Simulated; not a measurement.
# RuBi2B2, a composed functional: a self-consistent calculation at fixed positions

Program: an electronic-structure code (development build), plane waves with its own PAW datasets. The cell is a known structure type with other elements put in, at an estimated volume. It was generated, and needn't be a real material.

## Input

Lengths are in Å, energies in eV and positions fractional. Keys for the starting density, mixing and convergence are left out.

```yaml
crystal:
  lattice:
    - [0.770442, -3.598385, 0.0]
    - [0.770442, -1.716713, -3.162484]
    - [8.018, 3.598385, 0.0]
  atoms:
    - { symbol: Ru, position: [0.0, 0.0, 0.0] }
    - { symbol: Bi, position: [0.784, 0.608, 0.176] }
    - { symbol: Bi, position: [0.216, 0.392, 0.824] }
    - { symbol: B, position: [0.576, 0.212, 0.364] }
    - { symbol: B, position: [0.424, 0.788, 0.636] }
kpoints:
  mp_grid: { grid: [4, 4, 1], shift: [0, 0, 0] }
magnetization:
  spin_polarized: false
scf:
  occupations: { method: fermi_dirac, width: 0.0113 }
hamiltonian:
  pseudopotentials: { kind: paw }
  xc: { exchange: pbesol, correlation: pbesol, exx: { coeff: 0.295 } }
basis:
  ecutwfc: 420
```

## Result

The hybrid ran on the mesh above. Its free energy and density were then corrected to a 6×6×2 mesh, by adding the change that a PBEsol run showed between the two meshes.

- Free energy: -30723.9744 eV per cell, -6144.7949 eV per atom (its zero depends on the PAW datasets)
- Valence electrons: 52
- k-points at the start of the run: 7
- Spin: not polarised

Electrons near each atom are the smooth valence density's integral over a sphere (radii in Å: Ru 1.40, Bi 1.40, B 1.15). The spheres may overlap, only waves up to 11 Å⁻¹ are summed, and the values aren't ionic charges.

| Atom | Electrons |
|---|---|
| Ru 1 | 15.64 |
| Bi 2 | 13.05 |
| Bi 3 | 13.05 |
| B 4 | 2.05 |
| B 5 | 2.05 |

Long-wave Fourier components of the smooth valence density, as its integral over the cell times exp(-iG·r), in electrons:

| h k l | d, Å | Re | Im |
|---|---|---|---|
| 0 0 1 | 8.528 | 23.7 | 0.00 |
| 0 0 2 | 4.264 | -0.75 | 0.00 |
| 1 0 -1 | 3.163 | -2.12 | 0.00 |
| 0 1 0 | 3.163 | -2.12 | 0.00 |
| 1 1 0 | 3.163 | -2.12 | 0.00 |
| 1 0 0 | 3.092 | 11.3 | 0.00 |
| 0 1 1 | 3.092 | 11.3 | 0.00 |
| 1 1 -1 | 3.092 | 11.3 | 0.00 |
| 1 0 -2 | 2.852 | -2.95 | 0.00 |
| 0 1 -1 | 2.852 | -2.96 | 0.00 |
| 1 1 1 | 2.852 | -2.96 | 0.00 |
| 0 0 3 | 2.843 | -3.55 | 0.00 |
| 1 0 1 | 2.705 | 24.0 | 0.00 |
| 1 1 -2 | 2.705 | 24.0 | 0.00 |

This state isn't known to be the ground state.
